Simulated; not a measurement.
# MgPdF5, PBE: a self-consistent calculation at fixed positions

Program: an electronic-structure code (development build), plane waves with its own PAW datasets. The cell is a known structure type with other elements put in, at an estimated volume. It was generated, and needn't be a real material.

## Input

Lengths are in Å, energies in eV and positions fractional. Keys for the starting density, mixing and convergence are left out.

```yaml
crystal:
  lattice:
    - [0.0, 0.0, 3.529217]
    - [3.619863, -3.04959, 1.764608]
    - [3.619863, 3.04959, -1.764608]
  atoms:
    - { symbol: Mg, position: [0.0, 0.0, 0.0] }
    - { symbol: Pd, position: [0.0, 0.5, 0.5] }
    - { symbol: F, position: [0.0, 0.74, 0.74] }
    - { symbol: F, position: [0.0, 0.26, 0.26] }
    - { symbol: F, position: [0.5, 0.5, 0.5] }
    - { symbol: F, position: [0.71, 0.79, 0.21] }
    - { symbol: F, position: [0.29, 0.21, 0.79] }
kpoints:
  mp_grid: { grid: [6, 4, 4], shift: [0.0, 0.0, 0.0] }
magnetization:
  spin_polarized: false
scf:
  occupations: { method: methfessel_paxton, width: 0.0436 }
  lower_state_search: "off"
hamiltonian:
  pseudopotentials: { kind: paw }
  xc: pbe
basis:
  ecutwfc: 420
```

## Result

- Free energy: -12934.3221 eV per cell, -1847.7603 eV per atom (its zero depends on the PAW datasets)
- Energy extrapolated to zero smearing: -12934.3219 eV per cell
- Valence electrons: 63
- k-points at the start of the run: 34
- Spin: not polarised

Electrons near each atom are the smooth valence density's integral over a sphere (radii in Å: Mg 1.40, Pd 1.40, F 0.96). The spheres may overlap, only waves up to 11 Å⁻¹ are summed, and the values aren't ionic charges.

| Atom | Electrons |
|---|---|
| Mg 1 | 9.56 |
| Pd 2 | 20.51 |
| F 3 | 6.91 |
| F 4 | 6.91 |
| F 5 | 7.05 |
| F 6 | 6.87 |
| F 7 | 6.87 |

Long-wave Fourier components of the smooth valence density, as its integral over the cell times exp(-iG·r), in electrons:

| h k l | d, Å | Re | Im |
|---|---|---|---|
| 0 0 1 | 4.665 | -10.3 | 0.00 |
| 0 1 0 | 4.665 | -10.3 | 0.00 |
| 0 1 1 | 3.620 | 26.4 | 0.00 |
| 1 0 -1 | 3.172 | -11.0 | 0.00 |
| 1 1 0 | 3.172 | -11.0 | 0.00 |
| 1 1 -1 | 3.055 | 21.4 | 0.00 |
| 1 0 0 | 3.055 | 21.4 | 0.00 |
| 0 1 -1 | 3.050 | 25.7 | 0.00 |
| 1 0 -2 | 2.334 | -0.79 | 0.00 |
| 1 1 1 | 2.334 | -0.79 | 0.00 |
| 1 -1 -1 | 2.334 | -0.79 | 0.00 |
| 1 2 0 | 2.334 | -0.79 | 0.00 |
| 0 0 2 | 2.332 | 2.76 | 0.00 |
| 0 2 0 | 2.332 | 2.76 | 0.00 |

This state isn't known to be the ground state.
